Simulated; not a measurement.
# Cs2P6Zn8, LDA: a self-consistent calculation at fixed positions

Program: an electronic-structure code (development build), plane waves with its own PAW datasets. The cell is a slab in vacuum. It was generated, and needn't be a real material.

## Input

Lengths are in Å, energies in eV and positions fractional. Keys for the starting density, mixing and convergence are left out.

```yaml
crystal:
  lattice:
    - [5.757835, 0.0, 0.0]
    - [-2.794816, 10.973967, 0.0]
    - [0.0, 0.0, 22.22783312]
  atoms:
    - { symbol: Cs, position: [0.420002, 0.434149, 0.49317867] }
    - { symbol: Cs, position: [0.874366, 0.356003, 0.61759655] }
    - { symbol: P, position: [0.816092, 0.23395, 0.46477863] }
    - { symbol: P, position: [0.272892, 0.157592, 0.58916335] }
    - { symbol: P, position: [0.573887, 0.70876, 0.39452222] }
    - { symbol: P, position: [0.02601, 0.628593, 0.52024847] }
    - { symbol: P, position: [0.18489, 0.969411, 0.42798927] }
    - { symbol: P, position: [0.649633, 0.89822, 0.55566049] }
    - { symbol: Zn, position: [0.541782, 0.151628, 0.38240345] }
    - { symbol: Zn, position: [0.999447, 0.072468, 0.5139361] }
    - { symbol: Zn, position: [0.042659, 0.153544, 0.38715082] }
    - { symbol: Zn, position: [0.474889, 0.065723, 0.51290028] }
    - { symbol: Zn, position: [0.85456, 0.795177, 0.47072429] }
    - { symbol: Zn, position: [0.297649, 0.71347, 0.59786831] }
    - { symbol: Zn, position: [0.344951, 0.787588, 0.47480057] }
    - { symbol: Zn, position: [0.799736, 0.716394, 0.59756394] }
kpoints:
  mp_grid: { grid: [3, 2, 1], shift: [0.0, 0.5, 0.0] }
magnetization:
  spin_polarized: false
scf:
  occupations: { method: fermi_dirac, width: 0.039 }
  lower_state_search: "off"
hamiltonian:
  pseudopotentials: { kind: paw }
  xc: lda
efield:
  axis: 3
  dipole_correction: true
basis:
  ecutwfc: 420
```

## Result

- Free energy: -41329.1384 eV per cell, -2583.0712 eV per atom (its zero depends on the PAW datasets)
- Energy extrapolated to zero smearing: -41329.1088 eV per cell
- Valence electrons: 144
- k-points at the start of the run: 3
- Spin: not polarised

Electrons near each atom are the smooth valence density's integral over a sphere (radii in Å: Cs 1.40, P 1.39, Zn 1.40). The spheres may overlap, only waves up to 11 Å⁻¹ are summed, and the values aren't ionic charges.

| Atom | Electrons |
|---|---|
| Cs 1 | 6.69 |
| Cs 2 | 6.68 |
| P 3 | 4.32 |
| P 4 | 4.23 |
| P 5 | 4.08 |
| P 6 | 4.37 |
| P 7 | 4.34 |
| P 8 | 4.35 |
| Zn 9 | 10.99 |
| Zn 10 | 11.31 |
| Zn 11 | 11.02 |
| Zn 12 | 11.26 |
| Zn 13 | 11.27 |
| Zn 14 | 11.07 |
| Zn 15 | 11.23 |
| Zn 16 | 11.01 |

Long-wave Fourier components of the smooth valence density, as its integral over the cell times exp(-iG·r), in electrons:

| h k l | d, Å | Re | Im |
|---|---|---|---|
| 0 0 1 | 22.228 | -127 | 0.04 |
| 0 0 2 | 11.114 | 82.7 | -0.60 |
| 0 1 0 | 10.974 | 29.9 | 9.83 |
| 0 1 1 | 9.840 | -41.4 | -24.0 |
| 0 1 -1 | 9.840 | -13.8 | 1.64 |
| 0 1 2 | 7.809 | 42.3 | 32.1 |
| 0 1 -2 | 7.809 | 1.18 | -4.93 |
| 0 0 3 | 7.409 | -33.5 | 1.62 |
| 0 1 3 | 6.141 | -31.2 | -28.1 |
| 0 1 -3 | 6.141 | 1.64 | 0.59 |
| 1 0 0 | 5.580 | 0.21 | -0.46 |
| 1 -1 0 | 5.559 | 0.58 | 0.17 |
| 0 0 4 | 5.557 | -0.77 | -2.22 |
| 0 2 0 | 5.487 | -32.2 | -28.9 |

This state isn't known to be the ground state.
